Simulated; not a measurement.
# Sn4N4F2, a composed functional: a self-consistent calculation at fixed positions

Program: an electronic-structure code (development build), plane waves with its own PAW datasets. The cell is a known structure type with other elements put in, then strained and with its atoms displaced. It was generated, and needn't be a real material.

## Input

Lengths are in Å, energies in eV and positions fractional. Keys for the starting density, mixing and convergence are left out.

```yaml
crystal:
  lattice:
    - [5.051485, 2.968192, -0.026872]
    - [5.115399, -3.071728, -0.003342]
    - [0.016564, 0.020898, -5.519333]
  atoms:
    - { symbol: Sn, position: [0.303523, 0.049934, 0.654654] }
    - { symbol: Sn, position: [0.710749, 0.944356, 0.13978] }
    - { symbol: Sn, position: [0.00069, 0.639058, 0.685416] }
    - { symbol: Sn, position: [0.003032, 0.349549, 0.143267] }
    - { symbol: "N", position: [0.369643, 0.052861, 0.313112] }
    - { symbol: "N", position: [0.643874, 0.93284, 0.802335] }
    - { symbol: "N", position: [0.945101, 0.673289, 0.310133] }
    - { symbol: "N", position: [0.046962, 0.353517, 0.787999] }
    - { symbol: F, position: [0.245316, 0.766281, 0.744365] }
    - { symbol: F, position: [0.762578, 0.213938, 0.268026] }
kpoints:
  mp_grid: { grid: [4, 4, 3], shift: [0.5, 0.5, 0.5] }
magnetization:
  spin_polarized: false
scf:
  occupations: { method: fermi_dirac }
  lower_state_search: "off"
hamiltonian:
  pseudopotentials: { kind: paw }
  xc: { exchange: { slater: 0.56, rpbe: 0.44 }, correlation: pbesol }
basis:
  ecutwfc: 420
```

## Result

- Free energy: -26790.3579 eV per cell, -2679.0358 eV per atom (its zero depends on the PAW datasets)
- Energy extrapolated to zero smearing: -26790.3256 eV per cell
- Valence electrons: 90
- k-points at the start of the run: 24
- Spin: not polarised

Electrons near each atom are the smooth valence density's integral over a sphere (radii in Å: Sn 1.40, N 1.02, F 0.96). The spheres may overlap, only waves up to 11 Å⁻¹ are summed, and the values aren't ionic charges.

| Atom | Electrons |
|---|---|
| Sn 1 | 13.28 |
| Sn 2 | 13.40 |
| Sn 3 | 13.41 |
| Sn 4 | 12.73 |
| N 5 | 4.95 |
| N 6 | 5.06 |
| N 7 | 5.11 |
| N 8 | 5.46 |
| F 9 | 6.80 |
| F 10 | 6.78 |

Long-wave Fourier components of the smooth valence density, as its integral over the cell times exp(-iG·r), in electrons:

| h k l | d, Å | Re | Im |
|---|---|---|---|
| 0 0 1 | 5.519 | 1.58 | 2.39 |
| 0 1 0 | 5.240 | 13.1 | 0.82 |
| 1 0 0 | 5.145 | 19.2 | 0.52 |
| 1 1 0 | 5.082 | -28.8 | 0.86 |
| 0 1 -1 | 3.807 | 15.0 | -2.45 |
| 0 1 1 | 3.793 | -16.6 | -6.51 |
| 1 0 1 | 3.782 | 25.0 | 12.4 |
| 1 1 1 | 3.750 | 0.55 | -0.92 |
| 1 0 -1 | 3.745 | -20.5 | 11.1 |
| 1 1 -1 | 3.727 | -3.84 | 3.46 |
| 1 -1 0 | 3.019 | -23.9 | 1.41 |
| 1 2 0 | 2.982 | -21.8 | 0.04 |
| 2 1 0 | 2.929 | -25.2 | 0.70 |
| 0 0 2 | 2.760 | -31.5 | -18.2 |

This state isn't known to be the ground state.
